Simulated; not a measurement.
# NaTlCs2Cl6, PBE0: a self-consistent calculation at fixed positions

Program: an electronic-structure code (development build), plane waves with its own PAW datasets. The cell is a known structure type with other elements put in, at an estimated volume. It was generated, and needn't be a real material.

## Input

Lengths are in Å, energies in eV and positions fractional. Keys for the starting density, mixing and convergence are left out.

```yaml
crystal:
  lattice:
    - [0.0, 5.396691, 5.396691]
    - [5.396691, 0.0, 5.396691]
    - [5.396691, 5.396691, 0.0]
  atoms:
    - { symbol: Na, position: [0.0, 0.0, 0.0] }
    - { symbol: Tl, position: [0.5, 0.5, 0.5] }
    - { symbol: Cs, position: [0.25, 0.25, 0.25] }
    - { symbol: Cs, position: [0.75, 0.75, 0.75] }
    - { symbol: Cl, position: [0.7477, 0.2523, 0.2523] }
    - { symbol: Cl, position: [0.2523, 0.7477, 0.2523] }
    - { symbol: Cl, position: [0.2523, 0.7477, 0.7477] }
    - { symbol: Cl, position: [0.7477, 0.2523, 0.7477] }
    - { symbol: Cl, position: [0.2523, 0.2523, 0.7477] }
    - { symbol: Cl, position: [0.7477, 0.7477, 0.2523] }
kpoints:
  mp_grid: { grid: [2, 2, 2], shift: [0, 0, 0] }
magnetization:
  spin_polarized: false
scf:
  occupations: { method: fermi_dirac, width: 0.0168 }
hamiltonian:
  pseudopotentials: { kind: paw }
  xc: pbe0
basis:
  ecutwfc: 420
```

## Result

The hybrid ran on the mesh above. Its free energy and density were then corrected to a 3×3×3 mesh, by adding the change that a PBE run showed between the two meshes.

- Free energy: -30778.2592 eV per cell, -3077.8259 eV per atom (its zero depends on the PAW datasets)
- Valence electrons: 82
- k-points at the start of the run: 3
- Spin: not polarised

Electrons near each atom are the smooth valence density's integral over a sphere (radii in Å: Na 1.40, Tl 1.40, Cs 1.40, Cl 1.28). The spheres may overlap, only waves up to 11 Å⁻¹ are summed, and the values aren't ionic charges.

| Atom | Electrons |
|---|---|
| Na 1 | 8.28 |
| Tl 2 | 11.01 |
| Cs 3 | 6.67 |
| Cs 4 | 6.67 |
| Cl 5 | 6.21 |
| Cl 6 | 6.21 |
| Cl 7 | 6.21 |
| Cl 8 | 6.21 |
| Cl 9 | 6.21 |
| Cl 10 | 6.21 |

Long-wave Fourier components of the smooth valence density, as its integral over the cell times exp(-iG·r), in electrons:

| h k l | d, Å | Re | Im |
|---|---|---|---|
| 0 0 1 | 6.232 | -3.21 | 0.00 |
| 0 1 0 | 6.232 | -3.21 | 0.00 |
| 1 0 0 | 6.232 | -3.21 | 0.00 |
| 1 1 1 | 6.232 | -3.21 | 0.00 |
| 0 1 1 | 5.397 | 17.3 | 0.00 |
| 1 0 1 | 5.397 | 17.3 | 0.00 |
| 1 1 0 | 5.397 | 17.3 | 0.00 |
| 0 1 -1 | 3.816 | 15.0 | 0.00 |
| 1 0 -1 | 3.816 | 15.0 | 0.00 |
| 1 1 2 | 3.816 | 15.0 | 0.00 |
| 1 -1 0 | 3.816 | 15.0 | 0.00 |
| 1 2 1 | 3.816 | 15.0 | 0.00 |
| 2 1 1 | 3.816 | 15.0 | 0.00 |
| 0 1 2 | 3.254 | -0.43 | 0.00 |

This state isn't known to be the ground state.
